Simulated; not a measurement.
# PtNaH3, HSE06: a self-consistent calculation at fixed positions

Program: an electronic-structure code (development build), plane waves with its own PAW datasets. The cell is a known structure type with other elements put in, at an estimated volume. It was generated, and needn't be a real material.

## Input

Lengths are in Å, energies in eV and positions fractional. Keys for the starting density, mixing and convergence are left out.

```yaml
crystal:
  lattice:
    - [3.586425, 0.0, 0.0]
    - [0.0, 3.586425, 0.0]
    - [0.0, 0.0, 3.586425]
  atoms:
    - { symbol: Pt, position: [0.0, 0.0, 0.0] }
    - { symbol: Na, position: [0.5, 0.5, 0.5] }
    - { symbol: H, position: [0.5, 0.0, 0.0] }
    - { symbol: H, position: [0.0, 0.5, 0.0] }
    - { symbol: H, position: [0.0, 0.0, 0.5] }
kpoints:
  mp_grid: { grid: [3, 3, 3], shift: [0, 0, 0] }
magnetization:
  spin_polarized: false
scf:
  occupations: { method: gaussian, width: 0.1014 }
hamiltonian:
  pseudopotentials: { kind: paw }
  xc: hse06
basis:
  ecutwfc: 420
```

## Result

The hybrid ran on the mesh above. Its free energy and density were then corrected to a 5×5×5 mesh, by adding the change that a PBE run showed between the two meshes.

- Free energy: -14060.7569 eV per cell, -2812.1514 eV per atom (its zero depends on the PAW datasets)
- Valence electrons: 30
- k-points at the start of the run: 4
- Spin: not polarised

Electrons near each atom are the smooth valence density's integral over a sphere (radii in Å: Pt 1.40, Na 1.40, H 0.66). The spheres may overlap, only waves up to 11 Å⁻¹ are summed, and the values aren't ionic charges.

| Atom | Electrons |
|---|---|
| Pt 1 | 17.27 |
| Na 2 | 8.37 |
| H 3 | 0.69 |
| H 4 | 0.69 |
| H 5 | 0.69 |

Long-wave Fourier components of the smooth valence density, as its integral over the cell times exp(-iG·r), in electrons:

| h k l | d, Å | Re | Im |
|---|---|---|---|
| 0 0 1 | 3.586 | 6.14 | 0.00 |
| 0 1 0 | 3.586 | 6.14 | 0.00 |
| 1 0 0 | 3.586 | 6.14 | 0.00 |
| 0 1 1 | 2.536 | 14.6 | 0.00 |
| 0 1 -1 | 2.536 | 14.6 | 0.00 |
| 1 0 1 | 2.536 | 14.6 | 0.00 |
| 1 0 -1 | 2.536 | 14.6 | 0.00 |
| 1 1 0 | 2.536 | 14.6 | 0.00 |
| 1 -1 0 | 2.536 | 14.6 | 0.00 |
| 1 1 1 | 2.071 | -0.02 | 0.00 |
| 1 1 -1 | 2.071 | -0.02 | 0.00 |
| 1 -1 1 | 2.071 | -0.02 | 0.00 |
| 1 -1 -1 | 2.071 | -0.02 | 0.00 |
| 0 0 2 | 1.793 | 11.0 | 0.00 |

This state isn't known to be the ground state.
